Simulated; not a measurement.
# NiRu2, RPBE +U: a self-consistent calculation at fixed positions

Program: an electronic-structure code (development build), plane waves with its own PAW datasets. The cell is a known structure type with other elements put in, at an estimated volume. It was generated, and needn't be a real material.

## Input

Lengths are in Å, energies in eV and positions fractional. Keys for the starting density, mixing and convergence are left out.

```yaml
crystal:
  lattice:
    - [3.06827706, 0.0, 0.0]
    - [-1.53413853, 2.65720664, 0.0]
    - [0.0, -1.77146775, 4.8474195]
  atoms:
    - { symbol: Ni, position: [0.0, 0.0, 0.0] }
    - { symbol: Ru, position: [0.25, 0.5, 0.75] }
    - { symbol: Ru, position: [0.75, 0.5, 0.25] }
kpoints:
  mp_grid: { grid: [7, 7, 4], shift: [0.0, 0.5, 0.0] }
magnetization:
  spin_polarized: false
scf:
  occupations: { method: fermi_dirac }
  lower_state_search: "off"
hamiltonian:
  pseudopotentials: { kind: paw }
  xc: rpbe
  hubbard:
    projectors: all-electron-ortho-atomic
    sites:
      - { species: Ni, l: d, u_eff: 6.88 }
      - { species: Ru, l: d, u_eff: 0.7 }
basis:
  ecutwfc: 420
```

## Result

- Free energy: -17606.1161 eV per cell, -5868.7054 eV per atom (its zero depends on the PAW datasets)
- Energy extrapolated to zero smearing: -17606.0191 eV per cell
- Valence electrons: 50
- k-points at the start of the run: 60
- Spin: not polarised

Electrons near each atom are the smooth valence density's integral over a sphere (radii in Å: Ni 1.38, Ru 1.40). The spheres may overlap, only waves up to 11 Å⁻¹ are summed, and the values aren't ionic charges.

| Atom | Electrons |
|---|---|
| Ni 1 | 19.94 |
| Ru 2 | 15.58 |
| Ru 3 | 15.58 |

Eigenvalues of the Hubbard occupation matrices (for one spin):

- Ni 1 3d: 0.81 0.82 0.92 0.94 0.94
- Ru 2 4d: 0.72 0.72 0.73 0.75 0.75
- Ru 3 4d: 0.72 0.72 0.73 0.75 0.75

Long-wave Fourier components of the smooth valence density, as its integral over the cell times exp(-iG·r), in electrons:

| h k l | d, Å | Re | Im |
|---|---|---|---|
| 0 0 1 | 4.847 | 16.0 | 0.00 |
| 0 1 -1 | 2.614 | 12.7 | 0.00 |
| 1 0 0 | 2.614 | 12.7 | 0.00 |
| 1 -1 0 | 2.614 | 12.7 | 0.00 |
| 0 1 0 | 2.496 | -3.48 | 0.00 |
| 1 0 -1 | 2.496 | -3.49 | 0.00 |
| 1 -1 1 | 2.496 | -3.49 | 0.00 |
| 0 0 2 | 2.424 | -3.14 | 0.00 |
| 0 1 -2 | 2.145 | 24.0 | 0.00 |
| 1 0 1 | 2.145 | 24.0 | 0.00 |
| 1 -1 -1 | 2.145 | 24.0 | 0.00 |
| 1 0 -2 | 1.962 | 10.3 | 0.00 |
| 1 -1 2 | 1.962 | 10.3 | 0.00 |
| 0 1 1 | 1.962 | 10.3 | 0.00 |

This state isn't known to be the ground state.
